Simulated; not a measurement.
# Sc2Cd6, PBE: a self-consistent calculation at fixed positions

Program: an electronic-structure code (development build), plane waves with its own PAW datasets. The cell is a slab in vacuum. It was generated, and needn't be a real material.

## Input

Lengths are in Å, energies in eV and positions fractional. Keys for the starting density, mixing and convergence are left out.

```yaml
crystal:
  lattice:
    - [6.342281, 0.0, 0.0]
    - [0.006697, -4.871635, 0.0]
    - [0.0, 0.0, 16.971233]
  atoms:
    - { symbol: Sc, position: [0.441627, 0.267009, 0.185544] }
    - { symbol: Sc, position: [0.891067, 0.699628, 0.285465] }
    - { symbol: Cd, position: [0.131233, 0.210561, 0.031957] }
    - { symbol: Cd, position: [0.100972, 0.745201, 0.125982] }
    - { symbol: Cd, position: [0.891995, 0.257275, 0.179648] }
    - { symbol: Cd, position: [0.604544, 0.739176, 0.132799] }
    - { symbol: Cd, position: [0.632252, 0.281375, 0.034301] }
    - { symbol: Cd, position: [0.380972, 0.794491, 0.287816] }
kpoints:
  mp_grid: { grid: [3, 4, 1], shift: [0.0, 0.5, 0.0] }
magnetization:
  spin_polarized: false
scf:
  occupations: { method: fermi_dirac }
  lower_state_search: "off"
hamiltonian:
  pseudopotentials: { kind: paw }
  xc: pbe
basis:
  ecutwfc: 420
```

## Result

- Free energy: -53795.3046 eV per cell, -6724.4131 eV per atom (its zero depends on the PAW datasets)
- Energy extrapolated to zero smearing: -53795.1904 eV per cell
- Valence electrons: 142
- k-points at the start of the run: 6
- Spin: not polarised

Electrons near each atom are the smooth valence density's integral over a sphere (radii in Å: Sc 1.40, Cd 1.40). The spheres may overlap, only waves up to 11 Å⁻¹ are summed, and the values aren't ionic charges.

| Atom | Electrons |
|---|---|
| Sc 1 | 9.52 |
| Sc 2 | 9.32 |
| Cd 3 | 18.69 |
| Cd 4 | 18.77 |
| Cd 5 | 18.88 |
| Cd 6 | 18.87 |
| Cd 7 | 18.72 |
| Cd 8 | 18.73 |

Long-wave Fourier components of the smooth valence density, as its integral over the cell times exp(-iG·r), in electrons:

| h k l | d, Å | Re | Im |
|---|---|---|---|
| 0 0 1 | 16.971 | 71.3 | -94.1 |
| 0 0 2 | 8.486 | -12.4 | -61.9 |
| 1 0 0 | 6.342 | -0.50 | 1.90 |
| 1 0 1 | 5.941 | 6.55 | 6.71 |
| 1 0 -1 | 5.941 | 3.23 | 3.45 |
| 0 0 3 | 5.657 | -6.84 | -15.3 |
| 1 0 2 | 5.080 | 13.4 | -7.72 |
| 1 0 -2 | 5.080 | -6.26 | 7.10 |
| 0 1 0 | 4.872 | -0.45 | -0.30 |
| 0 1 1 | 4.683 | 16.4 | -24.0 |
| 0 1 -1 | 4.683 | -19.5 | -25.3 |
| 0 0 4 | 4.243 | 0.78 | -15.9 |
| 0 1 2 | 4.225 | -8.76 | -31.7 |
| 0 1 -2 | 4.225 | 9.24 | -38.9 |

This state isn't known to be the ground state.
